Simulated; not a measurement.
# Cs2FeO6Cl, LDA +U: a self-consistent calculation at fixed positions

Program: an electronic-structure code (development build), plane waves with its own PAW datasets. The cell is a known structure type with other elements put in, then strained and with its atoms displaced. It was generated, and needn't be a real material.

## Input

Lengths are in Å, energies in eV and positions fractional. Keys for the starting density, mixing and convergence are left out.

```yaml
crystal:
  lattice:
    - [0.000679, 4.126686, 4.119669]
    - [4.154935, 0.001744, 4.118605]
    - [4.156971, 4.127657, -0.000292]
  atoms:
    - { symbol: Cs, position: [0.236839, 0.248505, 0.208549], spin: 0.0 }
    - { symbol: Cs, position: [0.754376, 0.71703, 0.752563], spin: 0.0 }
    - { symbol: Fe, position: [0.023411, 0.991211, 0.975774], spin: 4.0 }
    - { symbol: O, position: [0.794834, 0.211569, 0.232454], spin: 0.0 }
    - { symbol: O, position: [0.20551, 0.774241, 0.238993], spin: 0.0 }
    - { symbol: O, position: [0.216068, 0.786867, 0.777828], spin: 0.0 }
    - { symbol: O, position: [0.751338, 0.236847, 0.799928], spin: 0.0 }
    - { symbol: O, position: [0.206582, 0.217028, 0.80306], spin: 0.0 }
    - { symbol: O, position: [0.72776, 0.804004, 0.225967], spin: 0.0 }
    - { symbol: Cl, position: [0.513819, 0.523985, 0.469566], spin: 0.0 }
kpoints:
  mp_grid: { grid: [4, 4, 4], shift: [0.5, 0.0, 0.5] }
magnetization:
  spin_polarized: true
scf:
  occupations: { method: fermi_dirac }
hamiltonian:
  pseudopotentials: { kind: paw }
  xc: lda
  hubbard:
    projectors: all-electron-ortho-atomic
    sites: [{ species: Fe, l: d, u: 4.78, j: 0.98 }]
    double_counting: amf
basis:
  ecutwfc: 420
```

## Result

- Free energy: -19794.2780 eV per cell, -1979.4278 eV per atom (its zero depends on the PAW datasets)
- Energy extrapolated to zero smearing: -19794.1567 eV per cell
- Valence electrons: 77
- k-points at the start of the run: 32
- Spin: collinear
- Total spin moment of the cell: about 1.9 μB

Electrons near each atom are the smooth valence density's integral over a sphere (radii in Å: Cs 1.40, Fe 1.40, O 0.95, Cl 1.28). The spheres may overlap, only waves up to 11 Å⁻¹ are summed, and the values aren't ionic charges. The spin moments are the program's own, from other spheres that don't overlap.

| Atom | Electrons | Spin moment, μB |
|---|---|---|
| Cs 1 | 6.75 | 0.05 |
| Cs 2 | 6.75 | 0.02 |
| Fe 3 | 17.81 | 0.36 |
| O 4 | 5.37 | 0.56 |
| O 5 | 5.45 | 0.07 |
| O 6 | 5.57 | 0.21 |
| O 7 | 5.43 | 0.35 |
| O 8 | 5.55 | 0.13 |
| O 9 | 5.40 | -0.10 |
| Cl 10 | 5.88 | -0.03 |

Eigenvalues of the Hubbard occupation matrices (spin up; spin down):

- Fe 3 3d: 0.33 0.51 0.52 0.93 0.96; 0.39 0.42 0.56 0.57 0.94

Long-wave Fourier components of the smooth valence density, as its integral over the cell times exp(-iG·r), in electrons:

| h k l | d, Å | Re | Im |
|---|---|---|---|
| 0 0 1 | 4.774 | 16.0 | 0.79 |
| 1 1 1 | 4.774 | 12.1 | 0.68 |
| 1 0 0 | 4.773 | 13.8 | -1.29 |
| 0 1 0 | 4.771 | 14.0 | 1.18 |
| 0 1 1 | 4.156 | 18.3 | -2.31 |
| 1 0 1 | 4.126 | 18.3 | -0.54 |
| 1 1 0 | 4.119 | 18.4 | -4.20 |
| 1 1 2 | 2.929 | 11.4 | 6.39 |
| 1 -1 0 | 2.927 | 11.7 | -1.36 |
| 1 0 -1 | 2.926 | 11.7 | -4.90 |
| 1 2 1 | 2.925 | 11.8 | 2.78 |
| 2 1 1 | 2.916 | 11.7 | -3.73 |
| 0 1 -1 | 2.915 | 12.2 | -2.81 |
| 0 1 2 | 2.503 | 6.04 | 2.09 |

This state isn't known to be the ground state.
